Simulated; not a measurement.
# Nb, a composed functional: a self-consistent calculation at fixed positions

Program: an electronic-structure code (development build), plane waves with its own PAW datasets. The cell is a known structure type with other elements put in, at an estimated volume. It was generated, and needn't be a real material.

## Input

Lengths are in Å, energies in eV and positions fractional. Keys for the starting density, mixing and convergence are left out.

```yaml
crystal:
  lattice:
    - [0.0, 2.057208, 2.057208]
    - [2.057208, 0.0, 2.057208]
    - [2.057208, 2.057208, 0.0]
  atoms:
    - { symbol: Nb, position: [0.0, 0.0, 0.0] }
kpoints:
  mp_grid: { grid: [7, 7, 7], shift: [0.0, 0.0, 0.0] }
magnetization:
  spin_polarized: false
scf:
  occupations: { method: fermi_dirac }
  lower_state_search: "off"
hamiltonian:
  pseudopotentials: { kind: paw }
  xc: { exchange: r2scan, correlation: pbe }
basis:
  ecutwfc: 500
```

## Result

- Free energy: -4562.6870 eV per cell, -4562.6870 eV per atom (its zero depends on the PAW datasets)
- Energy extrapolated to zero smearing: -4562.6725 eV per cell
- Valence electrons: 13
- k-points at the start of the run: 20
- Spin: not polarised

Electrons near each atom are the smooth valence density's integral over a sphere (radii in Å: Nb 1.40). The spheres may overlap, only waves up to 11 Å⁻¹ are summed, and the values aren't ionic charges.

| Atom | Electrons |
|---|---|
| Nb 1 | 11.54 |

Long-wave Fourier components of the smooth valence density, as its integral over the cell times exp(-iG·r), in electrons:

| h k l | d, Å | Re | Im |
|---|---|---|---|
| 0 0 1 | 2.376 | 4.95 | 0.00 |
| 0 1 0 | 2.376 | 4.95 | 0.00 |
| 1 0 0 | 2.376 | 4.95 | 0.00 |
| 1 1 1 | 2.376 | 4.95 | 0.00 |
| 0 1 1 | 2.057 | 3.87 | 0.00 |
| 1 0 1 | 2.057 | 3.87 | 0.00 |
| 1 1 0 | 2.057 | 3.87 | 0.00 |
| 0 1 -1 | 1.455 | 1.68 | 0.00 |
| 1 0 -1 | 1.455 | 1.68 | 0.00 |
| 1 1 2 | 1.455 | 1.68 | 0.00 |
| 1 2 1 | 1.455 | 1.68 | 0.00 |
| 1 -1 0 | 1.455 | 1.68 | 0.00 |
| 2 1 1 | 1.455 | 1.68 | 0.00 |
| 1 1 -1 | 1.240 | 0.73 | 0.00 |

This state isn't known to be the ground state.
